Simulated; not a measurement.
# Cu6S6, a composed functional +U: a self-consistent calculation at fixed positions

Program: an electronic-structure code (development build), plane waves with its own PAW datasets. The cell matches entry 9000062 of the Crystallography Open Database, at 0.990 times its volume per atom.

## Input

Lengths are in Å, energies in eV and positions fractional. Keys for the starting density, mixing and convergence are left out.

```yaml
crystal:
  lattice:
    - [3.78275169, 0.0, 0.0]
    - [-1.89137584, 3.27595664, 0.0]
    - [0.0, 0.0, 16.30290244]
  atoms:
    - { symbol: Cu, position: [0.33333, 0.66667, 0.75] }
    - { symbol: Cu, position: [0.66666, 0.33333, 0.25] }
    - { symbol: Cu, position: [0.33333, 0.66667, 0.107] }
    - { symbol: Cu, position: [0.66666, 0.33333, 0.607] }
    - { symbol: Cu, position: [0.33333, 0.66667, 0.393] }
    - { symbol: Cu, position: [0.66667, 0.33334, 0.893] }
    - { symbol: S, position: [0.33333, 0.66667, 0.25] }
    - { symbol: S, position: [0.66666, 0.33333, 0.75] }
    - { symbol: S, position: [0.0, 0.0, 0.064] }
    - { symbol: S, position: [0.0, 0.0, 0.564] }
    - { symbol: S, position: [0.0, 0.0, 0.436] }
    - { symbol: S, position: [0.0, 0.0, 0.936] }
kpoints:
  mp_grid: { grid: [6, 6, 2], shift: [0.0, 0.0, 0.0] }
magnetization:
  spin_polarized: false
scf:
  occupations: { method: fermi_dirac }
  lower_state_search: "off"
hamiltonian:
  pseudopotentials: { kind: paw }
  xc:
    exchange: { pbe: { weight: 1.0, kappa: 0.936, mu: 0.1511 } }
    correlation: lda
  hubbard:
    projectors: all-electron-ortho-atomic
    sites: [{ species: Cu, l: d, u_eff: 2.62 }]
basis:
  ecutwfc: 420
```

## Result

- Free energy: -45203.6479 eV per cell, -3766.9707 eV per atom (its zero depends on the PAW datasets)
- Energy extrapolated to zero smearing: -45203.5751 eV per cell
- Valence electrons: 150
- k-points at the start of the run: 14
- Spin: not polarised

Electrons near each atom are the smooth valence density's integral over a sphere (radii in Å: Cu 1.40, S 1.32). The spheres may overlap, only waves up to 11 Å⁻¹ are summed, and the values aren't ionic charges.

| Atom | Electrons |
|---|---|
| Cu 1 | 19.00 |
| Cu 2 | 19.00 |
| Cu 3 | 18.83 |
| Cu 4 | 18.83 |
| Cu 5 | 18.83 |
| Cu 6 | 18.83 |
| S 7 | 5.65 |
| S 8 | 5.65 |
| S 9 | 5.54 |
| S 10 | 5.54 |
| S 11 | 5.54 |
| S 12 | 5.54 |

Eigenvalues of the Hubbard occupation matrices (for one spin):

- Cu 1 3d: 0.96 0.96 0.98 0.99 0.99
- Cu 2 3d: 0.96 0.96 0.98 0.99 0.99
- Cu 3 3d: 0.97 0.97 0.98 0.99 0.99
- Cu 4 3d: 0.97 0.97 0.98 0.99 0.99
- Cu 5 3d: 0.97 0.97 0.98 0.99 0.99
- Cu 6 3d: 0.97 0.97 0.98 0.99 0.99

Long-wave Fourier components of the smooth valence density, as its integral over the cell times exp(-iG·r), in electrons:

| h k l | d, Å | Re | Im |
|---|---|---|---|
| 0 0 2 | 8.152 | -16.0 | 0.00 |
| 0 0 4 | 4.076 | -18.9 | 0.00 |
| 1 0 0 | 3.276 | -36.7 | 0.00 |
| 1 -1 0 | 3.276 | -36.7 | 0.00 |
| 0 1 0 | 3.276 | -36.7 | 0.00 |
| 1 0 1 | 3.212 | -11.5 | 0.00 |
| 1 0 -1 | 3.212 | 11.5 | 0.00 |
| 1 -1 1 | 3.212 | 11.5 | 0.00 |
| 1 -1 -1 | 3.212 | -11.5 | 0.00 |
| 0 1 1 | 3.212 | 11.5 | 0.00 |
| 0 1 -1 | 3.212 | -11.5 | 0.00 |
| 1 0 2 | 3.040 | 18.1 | 0.00 |
| 1 0 -2 | 3.040 | 18.1 | 0.00 |
| 1 -1 2 | 3.040 | 18.1 | 0.00 |

This state isn't known to be the ground state.
